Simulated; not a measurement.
# SnLi2Pd, HSE06: a self-consistent calculation at fixed positions

Program: an electronic-structure code (development build), plane waves with its own PAW datasets. The cell is a known structure type with other elements put in, at an estimated volume. It was generated, and needn't be a real material.

## Input

Lengths are in Å, energies in eV and positions fractional. Keys for the starting density, mixing and convergence are left out.

```yaml
crystal:
  lattice:
    - [0.0, 3.20371127, 3.20371127]
    - [3.20371127, 0.0, 3.20371127]
    - [3.20371127, 3.20371127, 0.0]
  atoms:
    - { symbol: Sn, position: [0.0, 0.0, 0.0], spin: 0.0 }
    - { symbol: Li, position: [0.25, 0.25, 0.25], spin: 0.0 }
    - { symbol: Pd, position: [0.75, 0.75, 0.75], spin: 1.0 }
    - { symbol: Li, position: [0.5, 0.5, 0.5], spin: 0.0 }
kpoints:
  mp_grid: { grid: [3, 3, 3], shift: [0, 0, 0] }
magnetization:
  spin_polarized: true
scf:
  occupations: { method: fermi_dirac }
hamiltonian:
  pseudopotentials: { kind: paw }
  xc: hse06
basis:
  ecutwfc: 420
```

## Result

The hybrid ran on the mesh above. Its free energy and density were then corrected to a 5×5×5 mesh, by adding the change that a PBE run showed between the two meshes.

- Free energy: -13415.6832 eV per cell, -3353.9208 eV per atom (its zero depends on the PAW datasets)
- Valence electrons: 38
- k-points at the start of the run: 4
- Spin: collinear, with every site's spin moment under 0.01 μB

Electrons near each atom are the smooth valence density's integral over a sphere (radii in Å: Sn 1.40, Li 1.40, Pd 1.40). The spheres may overlap, only waves up to 11 Å⁻¹ are summed, and the values aren't ionic charges.

| Atom | Electrons |
|---|---|
| Sn 1 | 12.30 |
| Li 2 | 2.79 |
| Pd 3 | 17.36 |
| Li 4 | 2.76 |

Long-wave Fourier components of the smooth valence density, as the integral over the cell of the density times exp(-iG·r), in electrons:

| h k l | d, Å | Re | Im |
|---|---|---|---|
| 0 0 1 | 3.699 | 7.46 | 11.4 |
| 0 1 0 | 3.699 | 7.46 | 11.4 |
| 1 0 0 | 3.699 | 7.46 | 11.4 |
| 1 1 1 | 3.699 | 7.45 | -11.4 |
| 0 1 1 | 3.204 | -3.68 | 0.00 |
| 1 0 1 | 3.204 | -3.68 | 0.00 |
| 1 1 0 | 3.204 | -3.68 | 0.00 |
| 0 1 -1 | 2.265 | 18.0 | 0.00 |
| 1 0 -1 | 2.265 | 18.0 | 0.00 |
| 1 1 2 | 2.265 | 18.0 | 0.00 |
| 1 2 1 | 2.265 | 18.0 | 0.00 |
| 1 -1 0 | 2.265 | 18.0 | 0.00 |
| 2 1 1 | 2.265 | 18.0 | 0.00 |
| 1 1 -1 | 1.932 | 3.51 | 5.54 |

This state isn't known to be the ground state.
